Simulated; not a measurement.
# CuSiC4N4, r2SCAN: a self-consistent calculation at fixed positions

Program: an electronic-structure code (development build), plane waves with its own PAW datasets. The cell is a known structure type with other elements put in, at an estimated volume. It was generated, and needn't be a real material.

## Input

Lengths are in Å, energies in eV and positions fractional. Keys for the starting density, mixing and convergence are left out.

```yaml
crystal:
  lattice:
    - [5.584395, 0.0, 0.0]
    - [0.0, 5.584395, 0.0]
    - [0.0, 0.0, 5.584395]
  atoms:
    - { symbol: Cu, position: [0.5, 0.5, 0.5] }
    - { symbol: Si, position: [0.0, 0.0, 0.0] }
    - { symbol: C, position: [0.83125, 0.16875, 0.16875] }
    - { symbol: C, position: [0.16875, 0.16875, 0.83125] }
    - { symbol: C, position: [0.16875, 0.83125, 0.16875] }
    - { symbol: C, position: [0.83125, 0.83125, 0.83125] }
    - { symbol: "N", position: [0.7101, 0.2899, 0.2899] }
    - { symbol: "N", position: [0.2899, 0.2899, 0.7101] }
    - { symbol: "N", position: [0.2899, 0.7101, 0.2899] }
    - { symbol: "N", position: [0.7101, 0.7101, 0.7101] }
kpoints:
  mp_grid: { grid: [3, 3, 3], shift: [0.5, 0.5, 0.5] }
magnetization:
  spin_polarized: false
scf:
  occupations: { method: fermi_dirac }
  lower_state_search: "off"
hamiltonian:
  pseudopotentials: { kind: paw }
  xc: r2scan
basis:
  ecutwfc: 500
```

## Result

- Free energy: -9808.7572 eV per cell, -980.8757 eV per atom (its zero depends on the PAW datasets)
- Energy extrapolated to zero smearing: -9808.6450 eV per cell
- Valence electrons: 59
- k-points at the start of the run: 4
- Spin: not polarised

Electrons near each atom are the smooth valence density's integral over a sphere (radii in Å: Cu 1.40, Si 1.40, C 1.06, N 1.02). The spheres may overlap, only waves up to 11 Å⁻¹ are summed, and the values aren't ionic charges.

| Atom | Electrons |
|---|---|
| Cu 1 | 18.68 |
| Si 2 | 6.33 |
| C 3 | 4.90 |
| C 4 | 4.90 |
| C 5 | 4.90 |
| C 6 | 4.90 |
| N 7 | 5.26 |
| N 8 | 5.26 |
| N 9 | 5.26 |
| N 10 | 5.26 |

Long-wave Fourier components of the smooth valence density, as its integral over the cell times exp(-iG·r), in electrons:

| h k l | d, Å | Re | Im |
|---|---|---|---|
| 0 0 1 | 5.584 | -12.6 | 0.00 |
| 0 1 0 | 5.584 | -12.6 | 0.00 |
| 1 0 0 | 5.584 | -12.6 | 0.00 |
| 0 1 1 | 3.949 | 21.6 | 0.00 |
| 0 1 -1 | 3.949 | 21.6 | 0.00 |
| 1 0 1 | 3.949 | 21.6 | 0.00 |
| 1 0 -1 | 3.949 | 21.6 | 0.00 |
| 1 1 0 | 3.949 | 21.6 | 0.00 |
| 1 -1 0 | 3.949 | 21.6 | 0.00 |
| 1 1 1 | 3.224 | -12.7 | -19.3 |
| 1 1 -1 | 3.224 | -12.7 | 19.3 |
| 1 -1 1 | 3.224 | -12.7 | 19.3 |
| 1 -1 -1 | 3.224 | -12.7 | -19.3 |
| 0 0 2 | 2.792 | -0.30 | 0.00 |

This state isn't known to be the ground state.
